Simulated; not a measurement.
# OH2, PBE: a self-consistent calculation at fixed positions

Program: an electronic-structure code (development build), plane waves with its own PAW datasets. The system is an isolated atom, molecule or cluster in a periodic box.

## Input

Lengths are in Å, energies in eV and positions fractional. Keys for the starting density, mixing and convergence are left out.

```yaml
crystal:
  lattice:
    - [9.691353, 0.0, 0.0]
    - [0.0, 9.691353, 0.0]
    - [0.0, 0.0, 9.691353]
  atoms:
    - { symbol: O, position: [0.5, 0.5, 0.5], spin: 2.0 }
    - { symbol: H, position: [0.5, 0.5, 0.590328719], spin: 0.0 }
    - { symbol: H, position: [0.5, 0.5, 0.409671281], spin: 0.0 }
kpoints:
  mp_grid: { grid: [1, 1, 1], shift: [0.0, 0.0, 0.0] }
magnetization:
  spin_polarized: true
scf:
  occupations: { method: fermi_dirac, width: 0.0322 }
hamiltonian:
  pseudopotentials: { kind: paw }
  xc: pbe
basis:
  ecutwfc: 420
```

## Result

- Free energy: -597.6367 eV per cell, -199.2122 eV per atom (its zero depends on the PAW datasets)
- Energy extrapolated to zero smearing: -597.6367 eV per cell
- Valence electrons: 8
- k-points at the start of the run: 1
- Spin: collinear, with every site's spin moment under 0.01 μB

Electrons near each atom are the smooth valence density's integral over a sphere (radii in Å: O 0.95, H 0.66). The spheres may overlap, only waves up to 11 Å⁻¹ are summed, and the values aren't ionic charges.

| Atom | Electrons |
|---|---|
| O 1 | 6.16 |
| H 2 | 1.27 |
| H 3 | 1.27 |

Long-wave Fourier components of the smooth valence density, as its integral over the cell times exp(-iG·r), in electrons:

| h k l | d, Å | Re | Im |
|---|---|---|---|
| 0 0 1 | 9.691 | -7.56 | 0.00 |
| 0 1 0 | 9.691 | -7.68 | 0.00 |
| 1 0 0 | 9.691 | -7.68 | 0.00 |
| 0 1 1 | 6.853 | 7.26 | 0.00 |
| 0 1 -1 | 6.853 | 7.26 | 0.00 |
| 1 0 1 | 6.853 | 7.26 | 0.00 |
| 1 0 -1 | 6.853 | 7.26 | 0.00 |
| 1 1 0 | 6.853 | 7.37 | 0.00 |
| 1 -1 0 | 6.853 | 7.37 | 0.00 |
| 1 1 1 | 5.595 | -6.98 | 0.00 |
| 1 1 -1 | 5.595 | -6.98 | 0.00 |
| 1 -1 1 | 5.595 | -6.98 | 0.00 |
| 1 -1 -1 | 5.595 | -6.98 | 0.00 |
| 0 0 2 | 4.846 | 6.42 | 0.00 |

This state isn't known to be the ground state.
